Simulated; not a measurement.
# Mn2AlC2, B3LYP: a self-consistent calculation at fixed positions

Program: an electronic-structure code (development build), plane waves with its own PAW datasets. The cell is a known structure type with other elements put in, at an estimated volume. It was generated, and needn't be a real material.

## Input

Lengths are in Å, energies in eV and positions fractional. Keys for the starting density, mixing and convergence are left out.

```yaml
crystal:
  lattice:
    - [2.949579, 0.0, 0.0]
    - [1.474789, -5.578677, 0.0]
    - [0.0, 0.0, -2.924511]
  atoms:
    - { symbol: Mn, position: [0.14491, 0.71018, 0.0] }
    - { symbol: Mn, position: [0.85509, 0.28982, 0.0] }
    - { symbol: Al, position: [0.5, 0.0, 0.5] }
    - { symbol: C, position: [0.2937, 0.4126, 0.5] }
    - { symbol: C, position: [0.7063, 0.5874, 0.5] }
kpoints:
  mp_grid: { grid: [4, 2, 4], shift: [0, 0, 0] }
magnetization:
  spin_polarized: false
scf:
  occupations: { method: fermi_dirac }
hamiltonian:
  pseudopotentials: { kind: paw }
  xc: b3lyp
basis:
  ecutwfc: 420
```

## Result

The hybrid ran on the mesh above. Its free energy and density were then corrected to a 6×3×6 mesh, by adding the change that a BLYP run showed between the two meshes.

- Free energy: -8847.2683 eV per cell, -1769.4537 eV per atom (its zero depends on the PAW datasets)
- Valence electrons: 41
- k-points at the start of the run: 18
- Spin: not polarised

Electrons near each atom are the smooth valence density's integral over a sphere (radii in Å: Mn 1.40, Al 1.40, C 1.06). The spheres may overlap, only waves up to 11 Å⁻¹ are summed, and the values aren't ionic charges.

| Atom | Electrons |
|---|---|
| Mn 1 | 15.14 |
| Mn 2 | 15.14 |
| Al 3 | 2.43 |
| C 4 | 3.93 |
| C 5 | 3.93 |

Long-wave Fourier components of the smooth valence density, as its integral over the cell times exp(-iG·r), in electrons:

| h k l | d, Å | Re | Im |
|---|---|---|---|
| 0 1 0 | 5.579 | -10.4 | 0.00 |
| 0 0 1 | 2.925 | 15.8 | 0.00 |
| 1 0 0 | 2.852 | 10.9 | 0.00 |
| 1 1 0 | 2.852 | 10.9 | 0.00 |
| 0 2 0 | 2.789 | -15.3 | 0.00 |
| 0 1 1 | 2.590 | -1.64 | 0.00 |
| 0 1 -1 | 2.590 | -1.64 | 0.00 |
| 1 2 0 | 2.311 | -13.4 | 0.00 |
| 1 -1 0 | 2.311 | -13.3 | 0.00 |
| 1 0 1 | 2.042 | 9.98 | 0.00 |
| 1 0 -1 | 2.042 | 9.98 | 0.00 |
| 1 1 1 | 2.042 | 9.99 | 0.00 |
| 1 1 -1 | 2.042 | 9.99 | 0.00 |
| 0 2 1 | 2.018 | -14.1 | 0.00 |

This state isn't known to be the ground state.
